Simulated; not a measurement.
# Mo2O7Cl2Fe2, PBE: a self-consistent calculation at fixed positions

Program: an electronic-structure code (development build), plane waves with its own PAW datasets. The cell is a crystal's, with a point defect. It was generated, and needn't be a real material.

## Input

Lengths are in Å, energies in eV and positions fractional. Keys for the starting density, mixing and convergence are left out.

```yaml
crystal:
  lattice:
    - [6.50638, -0.009612, -0.025828]
    - [-0.009612, 6.547188, -0.012018]
    - [-0.019661, -0.009148, 4.94289]
  atoms:
    - { symbol: Mo, position: [0.749542, 0.246326, 0.995203] }
    - { symbol: Mo, position: [0.24924, 0.747735, 0.999279] }
    - { symbol: O, position: [0.240533, 0.96145, 0.214119] }
    - { symbol: O, position: [0.538297, 0.248066, 0.212663] }
    - { symbol: O, position: [0.244508, 0.535686, 0.206839] }
    - { symbol: O, position: [0.750961, 0.041966, 0.7906] }
    - { symbol: O, position: [0.037955, 0.750495, 0.799527] }
    - { symbol: O, position: [0.754478, 0.458198, 0.795377] }
    - { symbol: O, position: [0.462081, 0.755267, 0.787133] }
    - { symbol: Cl, position: [0.255432, 0.256479, 0.717321] }
    - { symbol: Cl, position: [0.756932, 0.743738, 0.290331] }
    - { symbol: Fe, position: [0.247234, 0.251083, 0.273362] }
    - { symbol: Fe, position: [0.750545, 0.749455, 0.728638] }
kpoints:
  mp_grid: { grid: [3, 3, 4], shift: [0.0, 0.5, 0.0] }
magnetization:
  spin_polarized: false
scf:
  occupations: { method: fermi_dirac }
  lower_state_search: "off"
hamiltonian:
  pseudopotentials: { kind: paw }
  xc: pbe
basis:
  ecutwfc: 420
```

## Result

- Free energy: -25002.0110 eV per cell, -1923.2316 eV per atom (its zero depends on the PAW datasets)
- Energy extrapolated to zero smearing: -25001.7895 eV per cell
- Valence electrons: 116
- k-points at the start of the run: 19
- Spin: not polarised

Electrons near each atom are the smooth valence density's integral over a sphere (radii in Å: Mo 1.40, O 0.95, Cl 1.28, Fe 1.40). The spheres may overlap, only waves up to 11 Å⁻¹ are summed, and the values aren't ionic charges.

| Atom | Electrons |
|---|---|
| Mo 1 | 14.34 |
| Mo 2 | 14.90 |
| O 3 | 5.76 |
| O 4 | 5.74 |
| O 5 | 5.80 |
| O 6 | 5.84 |
| O 7 | 5.86 |
| O 8 | 5.79 |
| O 9 | 5.78 |
| Cl 10 | 6.23 |
| Cl 11 | 6.25 |
| Fe 12 | 16.05 |
| Fe 13 | 16.36 |

Long-wave Fourier components of the smooth valence density, as its integral over the cell times exp(-iG·r), in electrons:

| h k l | d, Å | Re | Im |
|---|---|---|---|
| 0 1 0 | 6.547 | -0.28 | 5.41 |
| 1 0 0 | 6.506 | -4.45 | -1.42 |
| 0 0 1 | 4.943 | 24.5 | 5.56 |
| 1 -1 0 | 4.622 | 7.57 | -5.17 |
| 1 1 0 | 4.608 | -7.98 | 5.99 |
| 0 1 -1 | 3.952 | 25.6 | 1.14 |
| 1 0 -1 | 3.951 | 31.9 | -4.07 |
| 0 1 1 | 3.938 | -25.8 | 1.44 |
| 1 0 1 | 3.921 | -33.1 | 3.66 |
| 1 1 -1 | 3.385 | 19.7 | 0.49 |
| 1 -1 -1 | 3.381 | -19.4 | 0.83 |
| 1 -1 1 | 3.371 | -28.8 | -2.97 |
| 1 1 1 | 3.357 | 28.2 | 3.16 |
| 0 2 0 | 3.274 | -45.2 | -0.14 |

This state isn't known to be the ground state.
